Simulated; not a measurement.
# O6HfNa2H6, PBE: a self-consistent calculation at fixed positions

Program: an electronic-structure code (development build), plane waves with its own PAW datasets. The cell is a slab in vacuum. It was generated, and needn't be a real material.

## Input

Lengths are in Å, energies in eV and positions fractional. Keys for the starting density, mixing and convergence are left out.

```yaml
crystal:
  lattice:
    - [5.691315, 0.0, 0.0]
    - [2.678821, -5.058823, 0.0]
    - [0.0, 0.0, 21.92008517]
  atoms:
    - { symbol: O, position: [0.330003, 0.907798, 0.42075472] }
    - { symbol: O, position: [0.141801, 0.856585, 0.56884958] }
    - { symbol: O, position: [0.711042, 0.426395, 0.47936833] }
    - { symbol: O, position: [0.018242, 0.442457, 0.59872858] }
    - { symbol: O, position: [0.20616, 0.50219, 0.44577085] }
    - { symbol: O, position: [0.642501, 0.915475, 0.53662059] }
    - { symbol: Hf, position: [0.50901, 0.516549, 0.40127142] }
    - { symbol: Na, position: [0.947833, 0.95653, 0.47236131] }
    - { symbol: Na, position: [0.399182, 0.391562, 0.54316509] }
    - { symbol: H, position: [0.433024, 0.993015, 0.43114009] }
    - { symbol: H, position: [0.248249, 0.9239, 0.58735696] }
    - { symbol: H, position: [0.795043, 0.520045, 0.49706193] }
    - { symbol: H, position: [0.927314, 0.341443, 0.58677841] }
    - { symbol: H, position: [0.10995, 0.424739, 0.42788652] }
    - { symbol: H, position: [0.544679, 0.824586, 0.5194237] }
kpoints:
  mp_grid: { grid: [4, 4, 1], shift: [0.5, 0.0, 0.0] }
magnetization:
  spin_polarized: false
scf:
  occupations: { method: fermi_dirac }
hamiltonian:
  pseudopotentials: { kind: paw }
  xc: pbe
basis:
  ecutwfc: 420
efield:
  axis: 3
  dipole_correction: true
  amplitude: -0.133
```

## Result

- Free energy: -22192.0388 eV per cell, -1479.4693 eV per atom (its zero depends on the PAW datasets)
- Energy extrapolated to zero smearing: -22191.8793 eV per cell
- Valence electrons: 86
- k-points at the start of the run: 8
- Spin: not polarised

Electrons near each atom are the smooth valence density's integral over a sphere (radii in Å: O 0.95, Hf 1.40, Na 1.40, H 0.66). The spheres may overlap, only waves up to 11 Å⁻¹ are summed, and the values aren't ionic charges.

| Atom | Electrons |
|---|---|
| O 1 | 5.86 |
| O 2 | 5.69 |
| O 3 | 5.89 |
| O 4 | 5.59 |
| O 5 | 5.90 |
| O 6 | 5.66 |
| Hf 7 | 24.11 |
| Na 8 | 8.43 |
| Na 9 | 8.36 |
| H 10 | 1.09 |
| H 11 | 1.11 |
| H 12 | 1.07 |
| H 13 | 1.05 |
| H 14 | 1.13 |
| H 15 | 1.01 |

Long-wave Fourier components of the smooth valence density, as its integral over the cell times exp(-iG·r), in electrons:

| h k l | d, Å | Re | Im |
|---|---|---|---|
| 0 0 1 | 21.920 | -76.6 | -11.9 |
| 0 0 2 | 10.960 | 52.0 | 18.8 |
| 0 0 3 | 7.307 | -21.3 | -18.3 |
| 0 0 4 | 5.480 | -5.59 | 11.4 |
| 0 1 0 | 5.059 | -22.8 | 5.54 |
| 1 0 0 | 5.030 | -17.4 | -6.53 |
| 0 1 1 | 4.929 | 20.8 | 4.62 |
| 0 1 -1 | 4.929 | 15.7 | -14.4 |
| 1 0 1 | 4.902 | 14.4 | 20.0 |
| 1 0 -1 | 4.902 | 14.2 | -9.41 |
| 1 1 0 | 4.890 | 25.3 | 2.11 |
| 1 1 1 | 4.773 | -25.5 | -17.7 |
| 1 1 -1 | 4.773 | -18.1 | 11.2 |
| 0 1 2 | 4.593 | -10.9 | -12.2 |

This state isn't known to be the ground state.
